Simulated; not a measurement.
# Ni2F4, r2SCAN +U: a self-consistent calculation at fixed positions

Program: an electronic-structure code (development build), plane waves with its own PAW datasets. The cell is a known structure type with other elements put in, then strained and with its atoms displaced. It was generated, and needn't be a real material.

## Input

Lengths are in Å, energies in eV and positions fractional. Keys for the starting density, mixing and convergence are left out.

```yaml
crystal:
  lattice:
    - [4.456011, -0.045076, -0.118451]
    - [-0.045076, 4.773409, -0.014684]
    - [-0.081658, -0.010123, 3.153227]
  atoms:
    - { symbol: Ni, position: [0.988451, 0.039331, 0.987713], spin: 2.0 }
    - { symbol: Ni, position: [0.49757, 0.516322, 0.489537], spin: -2.0 }
    - { symbol: F, position: [0.311198, 0.317159, 0.025719] }
    - { symbol: F, position: [0.207653, 0.778239, 0.462304] }
    - { symbol: F, position: [0.68313, 0.666612, 0.977447] }
    - { symbol: F, position: [0.810386, 0.177059, 0.521852] }
kpoints:
  mp_grid: { grid: [4, 4, 6], shift: [0.0, 0.0, 0.0] }
magnetization:
  spin_polarized: true
scf:
  occupations: { method: fermi_dirac, width: 0.0348 }
hamiltonian:
  pseudopotentials: { kind: paw }
  xc: r2scan
  hubbard:
    projectors: all-electron-ortho-atomic
    sites: [{ species: Ni, l: d, u_eff: 6.07 }]
basis:
  ecutwfc: 500
```

## Result

- Free energy: -14929.2172 eV per cell, -2488.2029 eV per atom (its zero depends on the PAW datasets)
- Energy extrapolated to zero smearing: -14929.2172 eV per cell
- Valence electrons: 64
- k-points at the start of the run: 52
- Spin: collinear
- Total spin moment of the cell: about 0.0 μB

Electrons near each atom are the smooth valence density's integral over a sphere (radii in Å: Ni 1.38, F 0.96). The spheres may overlap, only waves up to 11 Å⁻¹ are summed, and the values aren't ionic charges. The spin moments are the program's own, from other spheres that don't overlap.

| Atom | Electrons | Spin moment, μB |
|---|---|---|
| Ni 1 | 17.64 | 1.71 |
| Ni 2 | 18.10 | -1.72 |
| F 3 | 6.82 | -0.01 |
| F 4 | 6.79 | -0.01 |
| F 5 | 6.81 | -0.03 |
| F 6 | 6.84 | 0.03 |

Long-wave Fourier components of the smooth valence density, as its integral over the cell times exp(-iG·r), in electrons:

| h k l | d, Å | Re | Im |
|---|---|---|---|
| 0 1 0 | 4.773 | -2.31 | -1.89 |
| 1 0 0 | 4.451 | -1.02 | 0.52 |
| 1 -1 0 | 3.288 | 29.3 | 7.42 |
| 1 1 0 | 3.223 | 31.3 | -3.16 |
| 0 0 1 | 3.150 | 0.05 | -0.52 |
| 0 1 -1 | 2.638 | 16.2 | -6.77 |
| 1 0 -1 | 2.637 | 21.3 | -0.62 |
| 0 1 1 | 2.620 | 17.6 | -3.09 |
| 1 0 1 | 2.510 | 14.3 | 2.81 |
| 0 2 0 | 2.386 | 9.25 | -10.8 |
| 1 -1 -1 | 2.314 | 16.7 | -0.05 |
| 1 1 -1 | 2.303 | -16.2 | -1.99 |
| 1 -1 1 | 2.237 | 14.2 | 1.02 |
| 2 0 0 | 2.225 | 9.40 | 2.60 |

This state isn't known to be the ground state.
